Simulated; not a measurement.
# Cl2O2Am2, r2SCAN +U with spin-orbit coupling: a self-consistent calculation at fixed positions

Program: an electronic-structure code (development build), plane waves with its own PAW datasets. The cell matches entry 4124687 of the Crystallography Open Database, at 1.037 times its volume per atom.

## Input

Lengths are in Å, energies in eV and positions fractional. Keys for the starting density, mixing and convergence are left out.

```yaml
crystal:
  lattice:
    - [4.049168, 0.0, 0.0]
    - [0.0, 4.049168, 0.0]
    - [0.0, 0.0, 6.86334]
  atoms:
    - { symbol: Cl, position: [0.0, 0.5, 0.635] }
    - { symbol: Cl, position: [0.5, 0.0, 0.365] }
    - { symbol: O, position: [0.0, 0.0, 0.0] }
    - { symbol: O, position: [0.5, 0.5, 0.0] }
    - { symbol: Am, position: [0.0, 0.5, 0.18] }
    - { symbol: Am, position: [0.5, 0.0, 0.82] }
kpoints:
  mp_grid: { grid: [5, 5, 3], shift: [0.0, 0.0, 0.5] }
magnetization:
  noncollinear: true
  spin_orbit: true
scf:
  occupations: { method: fermi_dirac }
hamiltonian:
  pseudopotentials: { kind: paw_fr }
  xc: r2scan
  hubbard:
    projectors: all-electron-ortho-atomic
    sites: [{ species: Am, l: f, u: 5.87, j: 0.88 }]
    double_counting: amf
basis:
  ecutwfc: 500
```

## Result

- Free energy: -34522.1443 eV per cell, -5753.6907 eV per atom (its zero depends on the PAW datasets)
- Energy extrapolated to zero smearing: -34522.1443 eV per cell
- Valence electrons: 60
- k-points at the start of the run: 12
- Spin: spinor wavefunctions, with every site's spin moment under 0.01 μB

Electrons near each atom are the smooth valence density's integral over a sphere (radii in Å: Cl 1.28, O 0.95, Am 1.40). The spheres may overlap, only waves up to 11 Å⁻¹ are summed, and the values aren't ionic charges.

| Atom | Electrons |
|---|---|
| Cl 1 | 6.27 |
| Cl 2 | 6.27 |
| O 3 | 5.76 |
| O 4 | 5.76 |
| Am 5 | 14.17 |
| Am 6 | 14.17 |

Eigenvalues of the Hubbard occupation matrices (spin and orbital together):

- Am 5 5f: 0.01 0.01 0.01 0.01 0.02 0.02 0.02 0.02 0.99 0.99 1.00 1.00 1.00 1.00
- Am 6 5f: 0.01 0.01 0.01 0.01 0.02 0.02 0.02 0.02 0.99 0.99 1.00 1.00 1.00 1.00

Long-wave Fourier components of the smooth valence density, as the integral over the cell of the density times exp(-iG·r), in electrons:

| h k l | d, Å | Re | Im |
|---|---|---|---|
| 0 0 1 | 6.863 | 15.7 | 0.00 |
| 0 1 1 | 3.487 | 0.00 | 11.6 |
| 0 1 -1 | 3.487 | 0.00 | -11.6 |
| 1 0 1 | 3.487 | 0.00 | -11.6 |
| 1 0 -1 | 3.487 | 0.00 | 11.6 |
| 0 0 2 | 3.432 | -3.61 | 0.00 |
| 1 1 0 | 2.863 | -14.0 | 0.00 |
| 1 -1 0 | 2.863 | -14.0 | 0.00 |
| 1 1 1 | 2.643 | 5.94 | 0.00 |
| 1 1 -1 | 2.643 | 5.94 | 0.00 |
| 1 -1 1 | 2.643 | 5.94 | 0.00 |
| 1 -1 -1 | 2.643 | 5.94 | 0.00 |
| 0 1 2 | 2.618 | 0.00 | 16.8 |
| 0 1 -2 | 2.618 | 0.00 | -16.8 |

A later search on this cell and these settings reached a state 291 meV per atom lower, so the state above isn't the ground state. An open f shell has many self-consistent states, and a run often ends in a higher one.
